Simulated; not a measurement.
# Bi4Be2CdS9, r2SCAN: a self-consistent calculation at fixed positions

Program: an electronic-structure code (development build), plane waves with its own PAW datasets. The cell is a known structure type with other elements put in, then strained and with its atoms displaced. It was generated, and needn't be a real material.

## Input

Lengths are in Å, energies in eV and positions fractional. Keys for the starting density, mixing and convergence are left out.

```yaml
crystal:
  lattice:
    - [0.010766, 3.85511, 0.045985]
    - [6.299191, -1.909899, 0.080358]
    - [2.254604, -0.164161, -14.151665]
  atoms:
    - { symbol: Bi, position: [0.745687, 0.489658, 0.879521] }
    - { symbol: Bi, position: [0.248065, 0.506848, 0.12612] }
    - { symbol: Bi, position: [0.347724, 0.697266, 0.560223] }
    - { symbol: Bi, position: [0.66152, 0.310475, 0.433434] }
    - { symbol: Be, position: [0.066679, 0.118412, 0.679187] }
    - { symbol: Be, position: [0.973983, 0.908212, 0.314444] }
    - { symbol: Cd, position: [0.003321, 0.004324, 0.001152] }
    - { symbol: S, position: [0.653653, 0.273761, 0.043825] }
    - { symbol: S, position: [0.400739, 0.730376, 0.964539] }
    - { symbol: S, position: [0.140235, 0.241903, 0.837476] }
    - { symbol: S, position: [0.913155, 0.776793, 0.151381] }
    - { symbol: S, position: [0.009142, 0.014365, 0.496643] }
    - { symbol: S, position: [0.723729, 0.417193, 0.61389] }
    - { symbol: S, position: [0.269338, 0.586675, 0.386628] }
    - { symbol: S, position: [0.400608, 0.80709, 0.727867] }
    - { symbol: S, position: [0.578547, 0.185264, 0.271055] }
kpoints:
  mp_grid: { grid: [5, 3, 2], shift: [0.5, 0.5, 0.5] }
magnetization:
  spin_polarized: false
scf:
  occupations: { method: fermi_dirac }
  lower_state_search: "off"
hamiltonian:
  pseudopotentials: { kind: paw }
  xc: r2scan
basis:
  ecutwfc: 500
```

## Result

- Free energy: -66254.9341 eV per cell, -4140.9334 eV per atom (its zero depends on the PAW datasets)
- Energy extrapolated to zero smearing: -66254.9333 eV per cell
- Valence electrons: 138
- k-points at the start of the run: 15
- Spin: not polarised

Electrons near each atom are the smooth valence density's integral over a sphere (radii in Å: Bi 1.40, Be 1.31, Cd 1.40, S 1.32). The spheres may overlap, only waves up to 11 Å⁻¹ are summed, and the values aren't ionic charges.

| Atom | Electrons |
|---|---|
| Bi 1 | 12.76 |
| Bi 2 | 12.77 |
| Bi 3 | 12.78 |
| Bi 4 | 12.82 |
| Be 5 | 1.02 |
| Be 6 | 1.04 |
| Cd 7 | 18.79 |
| S 8 | 5.45 |
| S 9 | 5.45 |
| S 10 | 5.39 |
| S 11 | 5.43 |
| S 12 | 5.36 |
| S 13 | 5.37 |
| S 14 | 5.41 |
| S 15 | 5.22 |
| S 16 | 5.27 |

Long-wave Fourier components of the smooth valence density, as its integral over the cell times exp(-iG·r), in electrons:

| h k l | d, Å | Re | Im |
|---|---|---|---|
| 0 0 1 | 14.184 | 13.6 | -1.23 |
| 0 0 2 | 7.092 | 36.6 | -0.26 |
| 0 1 0 | 6.242 | -13.7 | -0.97 |
| 0 1 1 | 6.036 | 0.78 | -0.62 |
| 0 1 -1 | 5.437 | 14.2 | 0.02 |
| 0 1 2 | 5.053 | 25.8 | -0.24 |
| 0 0 3 | 4.728 | -3.04 | -1.63 |
| 0 1 -2 | 4.388 | -7.76 | 1.43 |
| 0 1 3 | 4.055 | 14.5 | -0.97 |
| 1 0 0 | 3.692 | 2.57 | -0.88 |
| 1 -1 0 | 3.673 | 0.20 | -0.04 |
| 1 -1 -1 | 3.613 | 20.3 | -1.05 |
| 1 0 1 | 3.590 | 17.5 | -0.38 |
| 1 0 -1 | 3.557 | 22.8 | 1.43 |

This state isn't known to be the ground state.
